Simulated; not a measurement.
# I4Tl2Ag2, r2SCAN: a self-consistent calculation at fixed positions

Program: an electronic-structure code (development build), plane waves with its own PAW datasets. The cell is strained, with displaced atoms. It was generated, and needn't be a real material.

## Input

Lengths are in Å, energies in eV and positions fractional. Keys for the starting density, mixing and convergence are left out.

```yaml
crystal:
  lattice:
    - [-4.084799, 4.06846, 3.742884]
    - [4.118474, -4.109342, 3.824061]
    - [4.085746, 4.11029, -3.787396]
  atoms:
    - { symbol: I, position: [0.687298, 0.184108, 0.863325] }
    - { symbol: I, position: [0.157024, 0.32741, 0.47922] }
    - { symbol: I, position: [0.294262, 0.790278, 0.116804] }
    - { symbol: I, position: [0.831557, 0.66202, 0.527225] }
    - { symbol: Tl, position: [0.280901, 0.251534, 0.010016] }
    - { symbol: Tl, position: [0.718333, 0.72329, 0.991837] }
    - { symbol: Ag, position: [0.249426, 0.755866, 0.502736] }
    - { symbol: Ag, position: [0.731978, 0.229392, 0.517248] }
kpoints:
  mp_grid: { grid: [3, 3, 3], shift: [0.0, 0.5, 0.5] }
magnetization:
  spin_polarized: false
scf:
  occupations: { method: cold, width: 0.0357 }
  lower_state_search: "off"
hamiltonian:
  pseudopotentials: { kind: paw }
  xc: r2scan
basis:
  ecutwfc: 500
```

## Result

- Free energy: -68240.9487 eV per cell, -8530.1186 eV per atom (its zero depends on the PAW datasets)
- Energy extrapolated to zero smearing: -68240.9487 eV per cell
- Valence electrons: 132
- k-points at the start of the run: 14
- Spin: not polarised

Electrons near each atom are the smooth valence density's integral over a sphere (radii in Å: I 1.40, Tl 1.40, Ag 1.40). The spheres may overlap, only waves up to 11 Å⁻¹ are summed, and the values aren't ionic charges.

| Atom | Electrons |
|---|---|
| I 1 | 15.17 |
| I 2 | 15.15 |
| I 3 | 15.12 |
| I 4 | 15.15 |
| Tl 5 | 11.15 |
| Tl 6 | 11.15 |
| Ag 7 | 18.05 |
| Ag 8 | 18.07 |

Long-wave Fourier components of the smooth valence density, as its integral over the cell times exp(-iG·r), in electrons:

| h k l | d, Å | Re | Im |
|---|---|---|---|
| 0 0 1 | 5.793 | -20.8 | 3.83 |
| 1 -1 0 | 5.791 | -27.6 | -1.32 |
| 0 1 0 | 5.587 | -3.98 | 0.28 |
| 0 1 -1 | 5.584 | 0.08 | 0.22 |
| 1 0 -1 | 5.537 | 2.06 | -0.31 |
| 1 0 0 | 5.524 | -0.39 | -0.15 |
| 1 -1 -1 | 4.102 | 14.9 | 2.14 |
| 1 -1 1 | 4.089 | 21.3 | -3.52 |
| 1 1 -1 | 3.783 | 3.05 | -2.26 |
| 1 -2 0 | 3.316 | -31.7 | 1.47 |
| 1 -2 1 | 3.312 | 36.7 | -2.08 |
| 0 1 1 | 3.304 | 24.3 | 2.78 |
| 0 1 -2 | 3.302 | -31.8 | 0.59 |
| 1 0 -2 | 3.296 | 20.9 | -1.72 |

This state isn't known to be the ground state.
